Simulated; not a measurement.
# Ba4As4Zn2, r2SCAN: a self-consistent calculation at fixed positions

Program: an electronic-structure code (development build), plane waves with its own PAW datasets. The cell is strained, with displaced atoms. It was generated, and needn't be a real material.

## Input

Lengths are in Å, energies in eV and positions fractional. Keys for the starting density, mixing and convergence are left out.

```yaml
crystal:
  lattice:
    - [0.078208, -0.175938, 6.463049]
    - [6.914993, -3.597977, 3.404129]
    - [6.745804, 3.420737, -3.243922]
  atoms:
    - { symbol: Ba, position: [0.302349, 0.073715, 0.675273] }
    - { symbol: Ba, position: [0.739265, 0.948505, 0.355225] }
    - { symbol: Ba, position: [0.212567, 0.669688, 0.056698] }
    - { symbol: Ba, position: [0.796652, 0.330974, 0.946309] }
    - { symbol: As, position: [0.300187, 0.770398, 0.428074] }
    - { symbol: As, position: [0.69205, 0.194609, 0.603345] }
    - { symbol: As, position: [0.243426, 0.385984, 0.833442] }
    - { symbol: As, position: [0.76893, 0.594246, 0.179244] }
    - { symbol: Zn, position: [0.234129, 0.531125, 0.479016] }
    - { symbol: Zn, position: [0.796516, 0.481665, 0.531765] }
kpoints:
  mp_grid: { grid: [4, 3, 3], shift: [0.5, 0.5, 0.5] }
magnetization:
  spin_polarized: false
scf:
  occupations: { method: fermi_dirac }
hamiltonian:
  pseudopotentials: { kind: paw }
  xc: r2scan
basis:
  ecutwfc: 500
```

## Result

- Free energy: -49977.9023 eV per cell, -4997.7902 eV per atom (its zero depends on the PAW datasets)
- Energy extrapolated to zero smearing: -49977.9016 eV per cell
- Valence electrons: 124
- k-points at the start of the run: 18
- Spin: not polarised

Electrons near each atom are the smooth valence density's integral over a sphere (radii in Å: Ba 1.40, As 1.40, Zn 1.40). The spheres may overlap, only waves up to 11 Å⁻¹ are summed, and the values aren't ionic charges.

| Atom | Electrons |
|---|---|
| Ba 1 | 7.38 |
| Ba 2 | 7.39 |
| Ba 3 | 7.39 |
| Ba 4 | 7.40 |
| As 5 | 14.34 |
| As 6 | 14.15 |
| As 7 | 14.18 |
| As 8 | 14.12 |
| Zn 9 | 11.55 |
| Zn 10 | 11.31 |

Long-wave Fourier components of the smooth valence density, as the integral over the cell of the density times exp(-iG·r), in electrons:

| h k l | d, Å | Re | Im |
|---|---|---|---|
| 0 1 1 | 6.827 | 30.3 | -0.90 |
| 0 1 0 | 6.174 | -30.2 | -0.74 |
| 0 0 1 | 6.050 | -25.7 | 3.14 |
| 1 1 0 | 5.888 | 5.97 | 4.02 |
| 1 0 -1 | 5.785 | -4.76 | 2.79 |
| 1 1 -1 | 4.824 | -3.97 | -1.33 |
| 1 0 0 | 4.571 | -1.67 | -0.44 |
| 1 2 0 | 4.006 | 20.0 | 9.33 |
| 1 0 -2 | 3.876 | -27.9 | -5.41 |
| 0 2 1 | 3.833 | -17.9 | 3.13 |
| 1 -1 -1 | 3.800 | 26.4 | -1.35 |
| 1 1 1 | 3.797 | -23.9 | -4.33 |
| 1 2 1 | 3.760 | 7.92 | -2.89 |
| 0 1 2 | 3.745 | -18.7 | 4.92 |

This state isn't known to be the ground state.
